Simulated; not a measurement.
# Rh4Sn4, r2SCAN: a self-consistent calculation at fixed positions

Program: an electronic-structure code (development build), plane waves with its own PAW datasets. The cell is strained, with displaced atoms. It was generated, and needn't be a real material.

## Input

Lengths are in Å, energies in eV and positions fractional. Keys for the starting density, mixing and convergence are left out.

```yaml
crystal:
  lattice:
    - [2.40438, 3.721856, -5.738945]
    - [-2.103331, 3.619575, 0.048398]
    - [2.251043, 3.776387, 5.715942]
  atoms:
    - { symbol: Rh, position: [0.999832, 0.983535, 0.016882] }
    - { symbol: Rh, position: [0.49165, 0.05257, 0.480866] }
    - { symbol: Rh, position: [0.237545, 0.012997, 0.722972] }
    - { symbol: Rh, position: [0.760605, 0.991784, 0.256926] }
    - { symbol: Sn, position: [0.033504, 0.340918, 0.273851] }
    - { symbol: Sn, position: [0.552642, 0.379801, 0.781487] }
    - { symbol: Sn, position: [0.462144, 0.668384, 0.209885] }
    - { symbol: Sn, position: [0.971362, 0.672445, 0.696226] }
kpoints:
  mp_grid: { grid: [3, 5, 3], shift: [0.0, 0.5, 0.5] }
magnetization:
  spin_polarized: false
scf:
  occupations: { method: fermi_dirac, width: 0.026 }
  lower_state_search: "off"
hamiltonian:
  pseudopotentials: { kind: paw }
  xc: r2scan
basis:
  ecutwfc: 500
```

## Result

- Free energy: -49816.5725 eV per cell, -6227.0716 eV per atom (its zero depends on the PAW datasets)
- Energy extrapolated to zero smearing: -49816.5659 eV per cell
- Valence electrons: 124
- k-points at the start of the run: 23
- Spin: not polarised

Electrons near each atom are the smooth valence density's integral over a sphere (radii in Å: Rh 1.40, Sn 1.40). The spheres may overlap, only waves up to 11 Å⁻¹ are summed, and the values aren't ionic charges.

| Atom | Electrons |
|---|---|
| Rh 1 | 16.14 |
| Rh 2 | 16.15 |
| Rh 3 | 16.11 |
| Rh 4 | 16.15 |
| Sn 5 | 12.20 |
| Sn 6 | 12.07 |
| Sn 7 | 12.12 |
| Sn 8 | 12.11 |

Long-wave Fourier components of the smooth valence density, as the integral over the cell of the density times exp(-iG·r), in electrons:

| h k l | d, Å | Re | Im |
|---|---|---|---|
| 1 0 0 | 6.497 | 2.79 | -0.07 |
| 0 0 1 | 6.388 | -3.66 | -4.08 |
| 1 0 -1 | 5.726 | 0.20 | 2.31 |
| 0 1 1 | 3.960 | -2.54 | 0.35 |
| 1 1 0 | 3.903 | 3.24 | 2.50 |
| 1 0 1 | 3.896 | 32.7 | 2.12 |
| 0 1 0 | 3.695 | 27.9 | -0.95 |
| 1 1 1 | 3.679 | 31.4 | 0.23 |
| 2 0 -1 | 3.453 | -4.44 | 1.96 |
| 1 0 -2 | 3.403 | 4.01 | 6.04 |
| 2 0 0 | 3.249 | 30.6 | -0.90 |
| 0 0 2 | 3.194 | -30.0 | -6.14 |
| 1 -1 -1 | 3.146 | -28.2 | 3.80 |
| 0 1 2 | 3.111 | 29.2 | -4.05 |

This state isn't known to be the ground state.
